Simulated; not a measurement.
# Mo2Hg3Br8S2, PBE: a self-consistent calculation at fixed positions

Program: an electronic-structure code (development build), plane waves with its own PAW datasets. The cell is a known structure type with other elements put in, then strained and with its atoms displaced. It was generated, and needn't be a real material.

## Input

Lengths are in Å, energies in eV and positions fractional. Keys for the starting density, mixing and convergence are left out.

```yaml
crystal:
  lattice:
    - [0.072877, 7.581917, 0.046073]
    - [6.523118, -3.727108, -0.007156]
    - [4.19019, -0.010668, -8.339114]
  atoms:
    - { symbol: Mo, position: [0.120416, 0.245057, 0.585006] }
    - { symbol: Mo, position: [0.881825, 0.743427, 0.428581] }
    - { symbol: Hg, position: [0.505232, 0.516192, 0.98793] }
    - { symbol: Hg, position: [0.007019, 0.508263, 0.995263] }
    - { symbol: Hg, position: [0.501828, 0.018634, 0.992576] }
    - { symbol: Br, position: [0.742116, 0.98491, 0.496493] }
    - { symbol: Br, position: [0.221681, 0.994219, 0.50169] }
    - { symbol: Br, position: [0.465872, 0.391934, 0.711361] }
    - { symbol: Br, position: [0.062472, 0.607048, 0.271998] }
    - { symbol: Br, position: [0.544963, 0.630495, 0.285909] }
    - { symbol: Br, position: [0.931006, 0.382942, 0.717483] }
    - { symbol: Br, position: [0.96279, 0.930646, 0.845733] }
    - { symbol: Br, position: [0.068634, 0.110361, 0.129035] }
    - { symbol: S, position: [0.614228, 0.227507, 0.129877] }
    - { symbol: S, position: [0.363419, 0.737179, 0.878363] }
kpoints:
  mp_grid: { grid: [3, 3, 2], shift: [0.5, 0.5, 0.0] }
magnetization:
  spin_polarized: false
scf:
  occupations: { method: fermi_dirac }
  lower_state_search: "off"
hamiltonian:
  pseudopotentials: { kind: paw }
  xc: pbe
basis:
  ecutwfc: 420
```

## Result

- Free energy: -75423.4014 eV per cell, -5028.2268 eV per atom (its zero depends on the PAW datasets)
- Energy extrapolated to zero smearing: -75423.1114 eV per cell
- Valence electrons: 156
- k-points at the start of the run: 10
- Spin: not polarised

Electrons near each atom are the smooth valence density's integral over a sphere (radii in Å: Mo 1.40, Hg 1.40, Br 1.40, S 1.32). The spheres may overlap, only waves up to 11 Å⁻¹ are summed, and the values aren't ionic charges.

| Atom | Electrons |
|---|---|
| Mo 1 | 12.28 |
| Mo 2 | 12.12 |
| Hg 3 | 18.58 |
| Hg 4 | 18.58 |
| Hg 5 | 18.63 |
| Br 6 | 6.00 |
| Br 7 | 6.05 |
| Br 8 | 6.02 |
| Br 9 | 6.03 |
| Br 10 | 6.01 |
| Br 11 | 6.04 |
| Br 12 | 6.15 |
| Br 13 | 6.04 |
| S 14 | 5.32 |
| S 15 | 5.42 |

Long-wave Fourier components of the smooth valence density, as its integral over the cell times exp(-iG·r), in electrons:

| h k l | d, Å | Re | Im |
|---|---|---|---|
| 0 0 1 | 8.349 | 31.2 | 3.97 |
| 1 0 0 | 6.434 | 3.68 | -1.00 |
| 0 1 1 | 6.306 | -5.04 | -1.97 |
| 1 -1 0 | 6.302 | 2.56 | -0.26 |
| 0 1 0 | 5.867 | -13.3 | 0.47 |
| 1 0 1 | 5.797 | -22.3 | -1.87 |
| 1 -1 -1 | 5.772 | -22.2 | -1.45 |
| 1 0 -1 | 4.601 | -35.1 | -1.63 |
| 1 -1 1 | 4.516 | -35.6 | 2.34 |
| 0 1 2 | 4.475 | -30.5 | -0.21 |
| 0 0 2 | 4.174 | 47.2 | 2.75 |
| 0 1 -1 | 4.028 | -27.7 | -0.43 |
| 1 -1 -2 | 3.967 | -15.0 | -0.84 |
| 1 0 2 | 3.951 | -16.5 | -3.24 |

This state isn't known to be the ground state.
